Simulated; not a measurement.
# Hf4C4, a composed functional: a self-consistent calculation at fixed positions

Program: an electronic-structure code (development build), plane waves with its own PAW datasets. The cell is strained, with displaced atoms. It was generated, and needn't be a real material.

## Input

Lengths are in Å, energies in eV and positions fractional. Keys for the starting density, mixing and convergence are left out.

```yaml
crystal:
  lattice:
    - [-2.199985, -0.062596, 2.195868]
    - [2.167659, -4.54056, 2.288733]
    - [2.226914, 4.474623, 2.097605]
  atoms:
    - { symbol: Hf, position: [0.003602, 0.010174, 0.022084] }
    - { symbol: Hf, position: [0.980159, 0.479378, 0.479338] }
    - { symbol: Hf, position: [0.548453, 0.000601, 0.493938] }
    - { symbol: Hf, position: [0.503732, 0.506008, 0.991485] }
    - { symbol: C, position: [0.00271, 0.252166, 0.756759] }
    - { symbol: C, position: [0.997648, 0.754299, 0.269324] }
    - { symbol: C, position: [0.4678, 0.239253, 0.23028] }
    - { symbol: C, position: [0.476778, 0.74528, 0.744243] }
kpoints:
  mp_grid: { grid: [6, 4, 4], shift: [0.0, 0.0, 0.5] }
magnetization:
  spin_polarized: false
scf:
  occupations: { method: fermi_dirac }
  lower_state_search: "off"
hamiltonian:
  pseudopotentials: { kind: paw }
  xc: { exchange: r2scan, correlation: pbe }
basis:
  ecutwfc: 500
```

## Result

- Free energy: -63937.1895 eV per cell, -7992.1487 eV per atom (its zero depends on the PAW datasets)
- Energy extrapolated to zero smearing: -63937.1736 eV per cell
- Valence electrons: 120
- k-points at the start of the run: 48
- Spin: not polarised

Electrons near each atom are the smooth valence density's integral over a sphere (radii in Å: Hf 1.40, C 1.06). The spheres may overlap, only waves up to 11 Å⁻¹ are summed, and the values aren't ionic charges.

| Atom | Electrons |
|---|---|
| Hf 1 | 24.82 |
| Hf 2 | 24.69 |
| Hf 3 | 24.77 |
| Hf 4 | 24.67 |
| C 5 | 4.17 |
| C 6 | 4.24 |
| C 7 | 4.36 |
| C 8 | 4.06 |

Long-wave Fourier components of the smooth valence density, as its integral over the cell times exp(-iG·r), in electrons:

| h k l | d, Å | Re | Im |
|---|---|---|---|
| 0 1 0 | 5.163 | 0.35 | -3.54 |
| 0 0 1 | 5.062 | -0.01 | -5.54 |
| 0 1 -1 | 4.504 | 0.06 | 3.84 |
| 1 0 0 | 3.107 | 0.77 | 6.71 |
| 0 1 1 | 3.104 | -0.92 | -1.14 |
| 0 2 -1 | 2.726 | 0.11 | -3.35 |
| 1 1 0 | 2.687 | 0.92 | -1.54 |
| 0 1 -2 | 2.681 | 0.56 | 6.62 |
| 1 0 -1 | 2.677 | -1.30 | -2.29 |
| 1 -1 0 | 2.638 | 0.86 | 5.65 |
| 1 0 1 | 2.619 | -0.66 | -11.2 |
| 1 1 -1 | 2.606 | 53.5 | -5.27 |
| 0 2 0 | 2.581 | 53.6 | 0.47 |
| 0 0 2 | 2.531 | 52.4 | 2.57 |

This state isn't known to be the ground state.
